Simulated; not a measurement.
# V2O2, a composed functional: a self-consistent calculation at fixed positions

Program: an electronic-structure code (development build), plane waves with its own PAW datasets. The cell is a known structure type with other elements put in, at an estimated volume. It was generated, and needn't be a real material.

## Input

Lengths are in Å, energies in eV and positions fractional. Keys for the starting density, mixing and convergence are left out.

```yaml
crystal:
  lattice:
    - [1.580273, 2.737112, 0.0]
    - [-1.580273, 2.737112, 0.0]
    - [0.0, 0.0, 5.058834]
  atoms:
    - { symbol: V, position: [0.33333, 0.33334, 0.0], spin: 2.0 }
    - { symbol: V, position: [0.66666, 0.66667, 0.5], spin: -2.0 }
    - { symbol: O, position: [0.33333, 0.33334, 0.3778], spin: 0.0 }
    - { symbol: O, position: [0.66666, 0.66667, 0.8778], spin: 0.0 }
kpoints:
  mp_grid: { grid: [7, 7, 4], shift: [0, 0, 0] }
magnetization:
  spin_polarized: true
scf:
  occupations: { method: fermi_dirac }
hamiltonian:
  pseudopotentials: { kind: paw }
  xc:
    exchange: pbe
    correlation: pbe
    exx: { coeff: 0.391, omega: 0.219 }
basis:
  ecutwfc: 420
```

## Result

- Free energy: -6958.3863 eV per cell, -1739.5966 eV per atom (its zero depends on the PAW datasets)
- Energy extrapolated to zero smearing: -6958.3785 eV per cell
- Valence electrons: 38
- k-points at the start of the run: 28
- Spin: collinear
- Total spin moment of the cell: about 0.0 μB

Electrons near each atom are the smooth valence density's integral over a sphere (radii in Å: V 1.40, O 0.95). The spheres may overlap, only waves up to 11 Å⁻¹ are summed, and the values aren't ionic charges. The spin moments are the program's own, from other spheres that don't overlap.

| Atom | Electrons | Spin moment, μB |
|---|---|---|
| V 1 | 13.00 | 1.72 |
| V 2 | 13.00 | -1.72 |
| O 3 | 5.95 | -0.01 |
| O 4 | 5.95 | 0.01 |

Long-wave Fourier components of the smooth valence density, as its integral over the cell times exp(-iG·r), in electrons:

| h k l | d, Å | Re | Im |
|---|---|---|---|
| 0 1 0 | 2.737 | -12.0 | 0.00 |
| 1 0 0 | 2.737 | -12.0 | 0.00 |
| 1 1 0 | 2.737 | -12.0 | 0.00 |
| 0 0 2 | 2.529 | 14.9 | 7.94 |
| 0 1 1 | 2.407 | -4.63 | -7.36 |
| 0 1 -1 | 2.407 | 4.63 | -7.36 |
| 1 0 1 | 2.407 | -4.63 | -7.36 |
| 1 0 -1 | 2.407 | 4.63 | -7.36 |
| 1 1 1 | 2.407 | 4.63 | 7.36 |
| 1 1 -1 | 2.407 | -4.63 | 7.36 |
| 0 1 2 | 1.858 | -5.41 | -2.74 |
| 0 1 -2 | 1.858 | -5.41 | 2.74 |
| 1 0 2 | 1.858 | -5.41 | -2.74 |
| 1 0 -2 | 1.858 | -5.41 | 2.74 |

This state isn't known to be the ground state.
